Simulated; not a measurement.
# Pt12Hf4, PBE: a self-consistent calculation at fixed positions

Program: an electronic-structure code (development build), plane waves with its own PAW datasets. The cell matches entry 1523507 of the Crystallography Open Database, at 1.042 times its volume per atom.

## Input

Lengths are in Å, energies in eV and positions fractional. Keys for the starting density, mixing and convergence are left out.

```yaml
crystal:
  lattice:
    - [5.714586, 0.0, 0.0]
    - [-2.857293, 4.948977, 0.0]
    - [0.0, 0.0, 9.336392]
  atoms:
    - { symbol: Pt, position: [0.5, 0.0, 0.0] }
    - { symbol: Pt, position: [0.5, 0.5, 0.5] }
    - { symbol: Pt, position: [0.0, 0.5, 0.0] }
    - { symbol: Pt, position: [0.5, 0.0, 0.5] }
    - { symbol: Pt, position: [0.5, 0.5, 0.0] }
    - { symbol: Pt, position: [0.0, 0.5, 0.5] }
    - { symbol: Hf, position: [0.3333, 0.6667, 0.25] }
    - { symbol: Hf, position: [0.6666, 0.3333, 0.75] }
    - { symbol: Hf, position: [0.0, 0.0, 0.0] }
    - { symbol: Hf, position: [0.0, 0.0, 0.5] }
    - { symbol: Pt, position: [0.833, 0.666, 0.25] }
    - { symbol: Pt, position: [0.167, 0.833, 0.75] }
    - { symbol: Pt, position: [0.334, 0.167, 0.25] }
    - { symbol: Pt, position: [0.167, 0.334, 0.75] }
    - { symbol: Pt, position: [0.833, 0.167, 0.25] }
    - { symbol: Pt, position: [0.666, 0.833, 0.75] }
kpoints:
  mp_grid: { grid: [4, 4, 2], shift: [0.0, 0.0, 0.0] }
magnetization:
  spin_polarized: false
scf:
  occupations: { method: fermi_dirac }
  lower_state_search: "off"
hamiltonian:
  pseudopotentials: { kind: paw }
  xc: pbe
basis:
  ecutwfc: 420
```

## Result

- Free energy: -213178.7632 eV per cell, -13323.6727 eV per atom (its zero depends on the PAW datasets)
- Energy extrapolated to zero smearing: -213178.7048 eV per cell
- Valence electrons: 320
- k-points at the start of the run: 14
- Spin: not polarised

Electrons near each atom are the smooth valence density's integral over a sphere (radii in Å: Pt 1.40, Hf 1.40). The spheres may overlap, only waves up to 11 Å⁻¹ are summed, and the values aren't ionic charges.

| Atom | Electrons |
|---|---|
| Pt 1 | 17.09 |
| Pt 2 | 17.09 |
| Pt 3 | 17.09 |
| Pt 4 | 17.09 |
| Pt 5 | 17.09 |
| Pt 6 | 17.09 |
| Hf 7 | 24.01 |
| Hf 8 | 24.01 |
| Hf 9 | 24.03 |
| Hf 10 | 24.03 |
| Pt 11 | 17.08 |
| Pt 12 | 17.08 |
| Pt 13 | 17.08 |
| Pt 14 | 17.08 |
| Pt 15 | 17.08 |
| Pt 16 | 17.08 |

Long-wave Fourier components of the smooth valence density, as its integral over the cell times exp(-iG·r), in electrons:

| h k l | d, Å | Re | Im |
|---|---|---|---|
| 0 1 0 | 4.949 | 7.00 | 0.00 |
| 1 0 0 | 4.949 | 6.99 | -0.01 |
| 1 -1 0 | 4.949 | 6.99 | -0.01 |
| 0 0 2 | 4.668 | 0.03 | 0.00 |
| 0 1 1 | 4.373 | 12.0 | 0.00 |
| 0 1 -1 | 4.373 | -12.0 | 0.00 |
| 1 0 1 | 4.373 | -11.9 | -0.01 |
| 1 0 -1 | 4.373 | 11.9 | 0.01 |
| 1 -1 1 | 4.373 | 11.9 | 0.01 |
| 1 -1 -1 | 4.373 | -11.9 | -0.01 |
| 0 1 2 | 3.396 | 20.0 | 0.00 |
| 0 1 -2 | 3.396 | 20.0 | 0.00 |
| 1 0 2 | 3.396 | 20.1 | 0.01 |
| 1 0 -2 | 3.396 | 20.1 | 0.01 |

This state isn't known to be the ground state.
